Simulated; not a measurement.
# HgY, r2SCAN: a self-consistent calculation at fixed positions

Program: an electronic-structure code (development build), plane waves with its own PAW datasets. The cell is a known structure type with other elements put in, then strained and with its atoms displaced. It was generated, and needn't be a real material.

## Input

Lengths are in Å, energies in eV and positions fractional. Keys for the starting density, mixing and convergence are left out.

```yaml
crystal:
  lattice:
    - [3.738156, -0.005209, 0.004963]
    - [-0.005209, 3.720235, -0.005306]
    - [0.004963, -0.005306, 3.725066]
  atoms:
    - { symbol: Hg, position: [0.501401, 0.489173, 0.53558] }
    - { symbol: "Y", position: [0.977183, 0.959697, 0.977433] }
kpoints:
  mp_grid: { grid: [5, 5, 5], shift: [0.5, 0.5, 0.0] }
magnetization:
  spin_polarized: false
scf:
  occupations: { method: fermi_dirac, width: 0.0237 }
  lower_state_search: "off"
hamiltonian:
  pseudopotentials: { kind: paw }
  xc: r2scan
basis:
  ecutwfc: 500
```

## Result

- Free energy: -17688.6997 eV per cell, -8844.3499 eV per atom (its zero depends on the PAW datasets)
- Energy extrapolated to zero smearing: -17688.6993 eV per cell
- Valence electrons: 31
- k-points at the start of the run: 63
- Spin: not polarised

Electrons near each atom are the smooth valence density's integral over a sphere (radii in Å: Hg 1.40, Y 1.40). The spheres may overlap, only waves up to 11 Å⁻¹ are summed, and the values aren't ionic charges.

| Atom | Electrons |
|---|---|
| Hg 1 | 18.72 |
| Y 2 | 8.76 |

Long-wave Fourier components of the smooth valence density, as its integral over the cell times exp(-iG·r), in electrons:

| h k l | d, Å | Re | Im |
|---|---|---|---|
| 1 0 0 | 3.738 | -8.27 | 1.06 |
| 0 0 1 | 3.725 | -7.92 | 4.18 |
| 0 1 0 | 3.720 | -8.36 | 0.63 |
| 1 0 1 | 2.642 | 15.0 | -1.32 |
| 1 -1 0 | 2.641 | 15.4 | -1.33 |
| 0 1 -1 | 2.636 | 15.0 | 3.67 |
| 1 0 -1 | 2.635 | 15.2 | 2.36 |
| 1 1 0 | 2.633 | 15.1 | 2.34 |
| 0 1 1 | 2.629 | 14.9 | -0.03 |
| 1 -1 1 | 2.158 | -4.82 | 2.65 |
| 1 1 -1 | 2.150 | -4.96 | -1.54 |
| 1 -1 -1 | 2.150 | -5.20 | -2.09 |
| 1 1 1 | 2.150 | -5.53 | 3.12 |
| 2 0 0 | 1.869 | 9.23 | 0.56 |

This state isn't known to be the ground state.
